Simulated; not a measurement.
# Pd5ZnS, r2SCAN: a self-consistent calculation at fixed positions

Program: an electronic-structure code (development build), plane waves with its own PAW datasets. The cell is a known structure type with other elements put in, then strained and with its atoms displaced. It was generated, and needn't be a real material.

## Input

Lengths are in Å, energies in eV and positions fractional. Keys for the starting density, mixing and convergence are left out.

```yaml
crystal:
  lattice:
    - [3.882082, -0.007083, 0.002779]
    - [-0.007083, 3.867658, 0.000761]
    - [0.004881, 0.001336, 6.724073]
  atoms:
    - { symbol: Pd, position: [0.485991, 0.997968, 0.713885] }
    - { symbol: Pd, position: [0.009513, 0.487001, 0.714431] }
    - { symbol: Pd, position: [0.462143, 0.984249, 0.240711] }
    - { symbol: Pd, position: [0.019124, 0.427766, 0.287401] }
    - { symbol: Pd, position: [0.986017, 0.001432, 0.999482] }
    - { symbol: Zn, position: [0.510747, 0.470722, 0.983787] }
    - { symbol: S, position: [0.999685, 0.002006, 0.476473] }
kpoints:
  mp_grid: { grid: [5, 5, 3], shift: [0.0, 0.0, 0.0] }
magnetization:
  spin_polarized: false
scf:
  occupations: { method: fermi_dirac }
  lower_state_search: "off"
hamiltonian:
  pseudopotentials: { kind: paw }
  xc: r2scan
basis:
  ecutwfc: 500
```

## Result

- Free energy: -39161.4320 eV per cell, -5594.4903 eV per atom (its zero depends on the PAW datasets)
- Energy extrapolated to zero smearing: -39161.3954 eV per cell
- Valence electrons: 108
- k-points at the start of the run: 38
- Spin: not polarised

Electrons near each atom are the smooth valence density's integral over a sphere (radii in Å: Pd 1.40, Zn 1.40, S 1.32). The spheres may overlap, only waves up to 11 Å⁻¹ are summed, and the values aren't ionic charges.

| Atom | Electrons |
|---|---|
| Pd 1 | 17.47 |
| Pd 2 | 17.49 |
| Pd 3 | 17.68 |
| Pd 4 | 17.77 |
| Pd 5 | 17.61 |
| Zn 6 | 11.52 |
| S 7 | 5.87 |

Long-wave Fourier components of the smooth valence density, as its integral over the cell times exp(-iG·r), in electrons:

| h k l | d, Å | Re | Im |
|---|---|---|---|
| 0 0 1 | 6.724 | 12.2 | 0.11 |
| 1 0 0 | 3.882 | 8.00 | -5.07 |
| 0 1 0 | 3.868 | 9.27 | -7.56 |
| 1 0 1 | 3.364 | -5.55 | 1.10 |
| 0 0 2 | 3.362 | -22.3 | -3.97 |
| 1 0 -1 | 3.360 | -0.14 | 3.50 |
| 0 1 1 | 3.353 | 1.12 | -2.95 |
| 0 1 -1 | 3.352 | 7.45 | 2.65 |
| 1 -1 0 | 2.745 | -20.6 | 4.18 |
| 1 1 0 | 2.735 | -21.0 | -6.71 |
| 1 0 2 | 2.543 | 4.58 | 11.0 |
| 1 -1 1 | 2.542 | 24.8 | -3.28 |
| 1 -1 -1 | 2.541 | 17.9 | -1.62 |
| 1 0 -2 | 2.540 | 5.55 | 1.40 |

This state isn't known to be the ground state.
